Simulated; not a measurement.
# Ni6Se3SPb4, PBE: a self-consistent calculation at fixed positions

Program: an electronic-structure code (development build), plane waves with its own PAW datasets. The cell is a crystal's, with a point defect. It was generated, and needn't be a real material.

## Input

Lengths are in Å, energies in eV and positions fractional. Keys for the starting density, mixing and convergence are left out.

```yaml
crystal:
  lattice:
    - [5.589263, 3.241609, -4.714261]
    - [-2.803428, 4.925202, 0.032382]
    - [2.78581, 1.663264, 4.73277]
  atoms:
    - { symbol: Ni, position: [0.250657, 0.243246, 0.751751] }
    - { symbol: Ni, position: [0.749429, 0.724139, 0.246489] }
    - { symbol: Ni, position: [0.014677, 0.006473, 0.493764] }
    - { symbol: Ni, position: [0.496876, 0.508174, 0.003262] }
    - { symbol: Ni, position: [0.255414, 0.747817, 0.761538] }
    - { symbol: Ni, position: [0.751345, 0.257372, 0.259477] }
    - { symbol: Se, position: [0.212799, 0.495837, 0.07427] }
    - { symbol: Se, position: [0.719814, 0.003446, 0.563519] }
    - { symbol: Se, position: [0.272555, 0.995555, 0.431231] }
    - { symbol: S, position: [0.787058, 0.51028, 0.934868] }
    - { symbol: Pb, position: [0.998261, 0.493441, 0.483508] }
    - { symbol: Pb, position: [0.490944, 0.998577, 0.993012] }
    - { symbol: Pb, position: [0.00633, 0.996722, 0.000197] }
    - { symbol: Pb, position: [0.497505, 0.502139, 0.504404] }
kpoints:
  mp_grid: { grid: [3, 3, 3], shift: [0.0, 0.5, 0.5] }
magnetization:
  spin_polarized: false
scf:
  occupations: { method: fermi_dirac }
  lower_state_search: "off"
hamiltonian:
  pseudopotentials: { kind: paw }
  xc: pbe
basis:
  ecutwfc: 420
```

## Result

- Free energy: -99976.2954 eV per cell, -7141.1640 eV per atom (its zero depends on the PAW datasets)
- Energy extrapolated to zero smearing: -99976.1726 eV per cell
- Valence electrons: 218
- k-points at the start of the run: 14
- Spin: not polarised

Electrons near each atom are the smooth valence density's integral over a sphere (radii in Å: Ni 1.38, Se 1.40, S 1.32, Pb 1.40). The spheres may overlap, only waves up to 11 Å⁻¹ are summed, and the values aren't ionic charges.

| Atom | Electrons |
|---|---|
| Ni 1 | 17.69 |
| Ni 2 | 17.72 |
| Ni 3 | 17.91 |
| Ni 4 | 17.66 |
| Ni 5 | 17.75 |
| Ni 6 | 17.71 |
| Se 7 | 15.14 |
| Se 8 | 15.12 |
| Se 9 | 15.35 |
| S 10 | 5.36 |
| Pb 11 | 12.04 |
| Pb 12 | 12.03 |
| Pb 13 | 11.94 |
| Pb 14 | 11.92 |

Long-wave Fourier components of the smooth valence density, as its integral over the cell times exp(-iG·r), in electrons:

| h k l | d, Å | Re | Im |
|---|---|---|---|
| 1 0 0 | 7.995 | -0.87 | -12.7 |
| 0 0 1 | 5.735 | -8.07 | -6.26 |
| 0 1 0 | 5.667 | 6.44 | 0.04 |
| 1 0 -1 | 4.726 | -69.4 | -5.65 |
| 1 1 0 | 4.631 | 23.4 | 0.32 |
| 1 -1 0 | 4.615 | 22.9 | 5.49 |
| 1 0 1 | 4.596 | 21.3 | -13.6 |
| 0 1 1 | 4.065 | -30.5 | 12.3 |
| 0 1 -1 | 3.998 | -30.1 | -4.27 |
| 2 0 0 | 3.997 | -31.3 | -5.20 |
| 1 -1 -1 | 3.650 | 7.49 | 6.96 |
| 1 1 -1 | 3.609 | 4.82 | 8.04 |
| 1 1 1 | 3.597 | -6.36 | 8.98 |
| 1 -1 1 | 3.543 | -4.10 | 8.57 |

This state isn't known to be the ground state.
